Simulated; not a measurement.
# Ce2Pt2Si3, PBEsol +U: a self-consistent calculation at fixed positions

Program: an electronic-structure code (development build), plane waves with its own PAW datasets. The cell is a crystal's, with a point defect. It was generated, and needn't be a real material.

## Input

Lengths are in Å, energies in eV and positions fractional. Keys for the starting density, mixing and convergence are left out.

```yaml
crystal:
  lattice:
    - [4.34943, -0.057223, 0.084092]
    - [2.286265, -8.101314, -0.12919]
    - [-0.083111, -0.086816, -4.287691]
  symmetry: { detect: false, time_reversal: true }
  atoms:
    - { symbol: Ce, position: [0.158763, 0.79002, 0.742448] }
    - { symbol: Ce, position: [0.857753, 0.230744, 0.277318] }
    - { symbol: Pt, position: [0.325803, 0.362412, 0.713714] }
    - { symbol: Pt, position: [0.686182, 0.622717, 0.293439] }
    - { symbol: Si, position: [0.24666, 0.506147, 0.255678] }
    - { symbol: Si, position: [0.416381, 0.08784, 0.71648] }
    - { symbol: Si, position: [0.541193, 0.896011, 0.228363] }
kpoints:
  mp_grid: { grid: [4, 3, 4], shift: [0.0, 0.0, 0.5] }
magnetization:
  spin_polarized: false
scf:
  occupations: { method: fermi_dirac }
hamiltonian:
  pseudopotentials: { kind: paw }
  xc: pbesol
  hubbard:
    projectors: all-electron-ortho-atomic
    sites: [{ species: Ce, l: f, u_eff: 3.09 }]
basis:
  ecutwfc: 420
```

## Result

- Free energy: -39604.1011 eV per cell, -5657.7287 eV per atom (its zero depends on the PAW datasets)
- Energy extrapolated to zero smearing: -39603.9558 eV per cell
- Valence electrons: 72
- k-points at the start of the run: 24
- Spin: not polarised

Electrons near each atom are the smooth valence density's integral over a sphere (radii in Å: Ce 1.40, Pt 1.40, Si 1.40). The spheres may overlap, only waves up to 11 Å⁻¹ are summed, and the values aren't ionic charges.

| Atom | Electrons |
|---|---|
| Ce 1 | 9.26 |
| Ce 2 | 9.25 |
| Pt 3 | 17.26 |
| Pt 4 | 17.26 |
| Si 5 | 3.99 |
| Si 6 | 3.57 |
| Si 7 | 3.58 |

Eigenvalues of the Hubbard occupation matrices (for one spin):

- Ce 1 4f: 0.01 0.02 0.02 0.02 0.03 0.05 0.32
- Ce 2 4f: 0.01 0.01 0.02 0.02 0.03 0.03 0.34

Long-wave Fourier components of the smooth valence density, as its integral over the cell times exp(-iG·r), in electrons:

| h k l | d, Å | Re | Im |
|---|---|---|---|
| 0 1 0 | 8.065 | -16.9 | -0.90 |
| 0 0 1 | 4.282 | -8.73 | -1.92 |
| 1 1 0 | 4.226 | -1.50 | -0.29 |
| 1 0 0 | 4.167 | -7.27 | -2.60 |
| 0 2 0 | 4.033 | -10.8 | 1.49 |
| 0 1 1 | 3.850 | 12.4 | 4.52 |
| 0 1 -1 | 3.718 | -4.17 | -2.42 |
| 1 2 0 | 3.427 | 17.9 | -0.18 |
| 1 -1 0 | 3.334 | 13.7 | -0.84 |
| 1 0 -1 | 3.062 | -24.7 | 0.31 |
| 1 1 -1 | 3.050 | 24.1 | 0.49 |
| 0 2 1 | 3.000 | -20.9 | -1.47 |
| 1 1 1 | 2.968 | -21.0 | 0.79 |
| 1 0 1 | 2.916 | 26.7 | -1.63 |

This state isn't known to be the ground state.
